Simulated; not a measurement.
# Sm2B6Re2, r2SCAN: a self-consistent calculation at fixed positions

Program: an electronic-structure code (development build), plane waves with its own PAW datasets. The cell is a known structure type with other elements put in, then strained and with its atoms displaced. It was generated, and needn't be a real material.

## Input

Lengths are in Å, energies in eV and positions fractional. Keys for the starting density, mixing and convergence are left out.

```yaml
crystal:
  lattice:
    - [5.331388, -0.000348, 0.000776]
    - [-2.665995, 4.619121, 0.000262]
    - [0.000778, 0.000752, 5.346405]
  atoms:
    - { symbol: Sm, position: [0.319385, 0.644209, 0.227727] }
    - { symbol: Sm, position: [0.671413, 0.3051, 0.751358] }
    - { symbol: B, position: [0.792578, 0.581322, 0.223678] }
    - { symbol: B, position: [0.247022, 0.772546, 0.737479] }
    - { symbol: B, position: [0.43917, 0.201584, 0.247169] }
    - { symbol: B, position: [0.250286, 0.433937, 0.727844] }
    - { symbol: B, position: [0.771221, 0.197209, 0.279924] }
    - { symbol: B, position: [0.556771, 0.761652, 0.757953] }
    - { symbol: Re, position: [0.987567, 0.004938, 0.99506] }
    - { symbol: Re, position: [0.025339, 0.053766, 0.500077] }
kpoints:
  mp_grid: { grid: [4, 4, 4], shift: [0.0, 0.0, 0.0] }
magnetization:
  spin_polarized: false
scf:
  occupations: { method: fermi_dirac }
  lower_state_search: standard
hamiltonian:
  pseudopotentials: { kind: paw }
  xc: r2scan
basis:
  ecutwfc: 500
```

## Result

- Free energy: -39209.2147 eV per cell, -3920.9215 eV per atom (its zero depends on the PAW datasets)
- Energy extrapolated to zero smearing: -39209.0537 eV per cell
- Valence electrons: 80
- k-points at the start of the run: 36
- Spin: not polarised

Electrons near each atom are the smooth valence density's integral over a sphere (radii in Å: Sm 1.40, B 1.15, Re 1.40). The spheres may overlap, only waves up to 11 Å⁻¹ are summed, and the values aren't ionic charges.

| Atom | Electrons |
|---|---|
| Sm 1 | 13.79 |
| Sm 2 | 13.79 |
| B 3 | 2.70 |
| B 4 | 2.91 |
| B 5 | 2.86 |
| B 6 | 3.17 |
| B 7 | 2.97 |
| B 8 | 3.11 |
| Re 9 | 13.63 |
| Re 10 | 13.75 |

Long-wave Fourier components of the smooth valence density, as its integral over the cell times exp(-iG·r), in electrons:

| h k l | d, Å | Re | Im |
|---|---|---|---|
| 0 0 1 | 5.346 | 1.49 | 0.59 |
| 0 1 0 | 4.619 | 8.77 | -5.64 |
| 1 -1 0 | 4.618 | 7.33 | 5.54 |
| 1 0 0 | 4.617 | 8.81 | -1.42 |
| 0 1 1 | 3.496 | 11.5 | 6.62 |
| 1 0 1 | 3.495 | -12.9 | 0.50 |
| 1 -1 1 | 3.495 | 10.4 | -1.51 |
| 0 1 -1 | 3.495 | -12.4 | 2.23 |
| 1 -1 -1 | 3.494 | -10.8 | 1.36 |
| 1 0 -1 | 3.494 | 11.6 | 2.41 |
| 0 0 2 | 2.673 | -7.19 | -1.93 |
| 1 -2 0 | 2.667 | 26.9 | 0.07 |
| 1 1 0 | 2.666 | 27.9 | -0.03 |
| 2 -1 0 | 2.666 | 29.1 | -0.28 |

This state isn't known to be the ground state.
